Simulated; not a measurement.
# BaTiO3, r2SCAN: a self-consistent calculation at fixed positions

Program: an electronic-structure code (development build), plane waves with its own PAW datasets. The cell matches entry 9014668 of the Crystallography Open Database, at 1.046 times its volume per atom.

## Input

Lengths are in Å, energies in eV and positions fractional. Keys for the starting density, mixing and convergence are left out.

```yaml
crystal:
  lattice:
    - [4.05935872, 0.0, 0.0]
    - [0.0, 4.05935872, 0.0]
    - [0.0, 0.0, 4.0831131]
  atoms:
    - { symbol: Ba, position: [0.0, 0.0, 0.0] }
    - { symbol: Ti, position: [0.5, 0.5, 0.5021] }
    - { symbol: O, position: [0.5, 0.5, 0.9847] }
    - { symbol: O, position: [0.5, 0.0, 0.513] }
    - { symbol: O, position: [0.0, 0.5, 0.513] }
kpoints:
  mp_grid: { grid: [5, 5, 5], shift: [0.5, 0.5, 0.5] }
magnetization:
  spin_polarized: false
scf:
  occupations: { method: fermi_dirac }
  lower_state_search: "off"
hamiltonian:
  pseudopotentials: { kind: paw }
  xc: r2scan
basis:
  ecutwfc: 500
```

## Result

- Free energy: -10183.6497 eV per cell, -2036.7299 eV per atom (its zero depends on the PAW datasets)
- Energy extrapolated to zero smearing: -10183.6497 eV per cell
- Valence electrons: 40
- k-points at the start of the run: 18
- Spin: not polarised

Electrons near each atom are the smooth valence density's integral over a sphere (radii in Å: Ba 1.40, Ti 1.40, O 0.95). The spheres may overlap, only waves up to 11 Å⁻¹ are summed, and the values aren't ionic charges.

| Atom | Electrons |
|---|---|
| Ba 1 | 7.40 |
| Ti 2 | 11.40 |
| O 3 | 5.71 |
| O 4 | 5.71 |
| O 5 | 5.71 |

Long-wave Fourier components of the smooth valence density, as its integral over the cell times exp(-iG·r), in electrons:

| h k l | d, Å | Re | Im |
|---|---|---|---|
| 0 0 1 | 4.083 | -8.52 | 1.49 |
| 0 1 0 | 4.059 | -8.53 | 0.00 |
| 1 0 0 | 4.059 | -8.53 | 0.00 |
| 0 1 1 | 2.879 | 5.62 | -0.53 |
| 0 1 -1 | 2.879 | 5.62 | 0.53 |
| 1 0 1 | 2.879 | 5.62 | -0.53 |
| 1 0 -1 | 2.879 | 5.62 | 0.53 |
| 1 1 0 | 2.870 | 5.58 | 0.00 |
| 1 -1 0 | 2.870 | 5.58 | 0.00 |
| 1 1 1 | 2.348 | 7.25 | -0.16 |
| 1 1 -1 | 2.348 | 7.25 | 0.16 |
| 1 -1 1 | 2.348 | 7.25 | -0.16 |
| 1 -1 -1 | 2.348 | 7.25 | 0.16 |
| 0 0 2 | 2.042 | 15.2 | -0.54 |

This state isn't known to be the ground state.
